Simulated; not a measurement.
# Ca2F2Zn2Ge2, LDA: a self-consistent calculation at fixed positions

Program: an electronic-structure code (development build), plane waves with its own PAW datasets. The cell is a known structure type with other elements put in, at an estimated volume. It was generated, and needn't be a real material.

## Input

Lengths are in Å, energies in eV and positions fractional. Keys for the starting density, mixing and convergence are left out.

```yaml
crystal:
  lattice:
    - [3.93635, 0.0, 0.0]
    - [0.0, 3.93635, 0.0]
    - [0.0, 0.0, 8.798611]
  atoms:
    - { symbol: Ca, position: [0.25, 0.25, 0.3424] }
    - { symbol: Ca, position: [0.75, 0.75, 0.6576] }
    - { symbol: F, position: [0.25, 0.75, 0.5] }
    - { symbol: F, position: [0.75, 0.25, 0.5] }
    - { symbol: Zn, position: [0.25, 0.75, 0.0] }
    - { symbol: Zn, position: [0.75, 0.25, 0.0] }
    - { symbol: Ge, position: [0.75, 0.75, 0.1642] }
    - { symbol: Ge, position: [0.25, 0.25, 0.8358] }
kpoints:
  mp_grid: { grid: [5, 5, 2], shift: [0.5, 0.5, 0.5] }
magnetization:
  spin_polarized: false
scf:
  occupations: { method: fermi_dirac }
  lower_state_search: "off"
hamiltonian:
  pseudopotentials: { kind: paw }
  xc: lda
basis:
  ecutwfc: 420
```

## Result

- Free energy: -20064.0134 eV per cell, -2508.0017 eV per atom (its zero depends on the PAW datasets)
- Energy extrapolated to zero smearing: -20063.9752 eV per cell
- Valence electrons: 86
- k-points at the start of the run: 6
- Spin: not polarised

Electrons near each atom are the smooth valence density's integral over a sphere (radii in Å: Ca 1.40, F 0.96, Zn 1.40, Ge 1.40). The spheres may overlap, only waves up to 11 Å⁻¹ are summed, and the values aren't ionic charges.

| Atom | Electrons |
|---|---|
| Ca 1 | 8.46 |
| Ca 2 | 8.46 |
| F 3 | 6.68 |
| F 4 | 6.68 |
| Zn 5 | 11.63 |
| Zn 6 | 11.63 |
| Ge 7 | 13.14 |
| Ge 8 | 13.14 |

Long-wave Fourier components of the smooth valence density, as its integral over the cell times exp(-iG·r), in electrons:

| h k l | d, Å | Re | Im |
|---|---|---|---|
| 0 0 1 | 8.799 | 12.8 | 0.00 |
| 0 0 2 | 4.399 | 15.8 | 0.00 |
| 0 1 1 | 3.593 | 7.65 | 0.00 |
| 0 1 -1 | 3.593 | -7.65 | 0.00 |
| 1 0 1 | 3.593 | 7.65 | 0.00 |
| 1 0 -1 | 3.593 | -7.65 | 0.00 |
| 0 1 2 | 2.933 | 26.9 | 0.00 |
| 0 1 -2 | 2.933 | -26.9 | 0.00 |
| 1 0 2 | 2.933 | 26.9 | 0.00 |
| 1 0 -2 | 2.933 | -26.9 | 0.00 |
| 0 0 3 | 2.933 | -2.51 | 0.00 |
| 1 1 0 | 2.783 | -2.34 | 0.00 |
| 1 -1 0 | 2.783 | 2.34 | 0.00 |
| 1 1 1 | 2.654 | 1.75 | 0.00 |

This state isn't known to be the ground state.
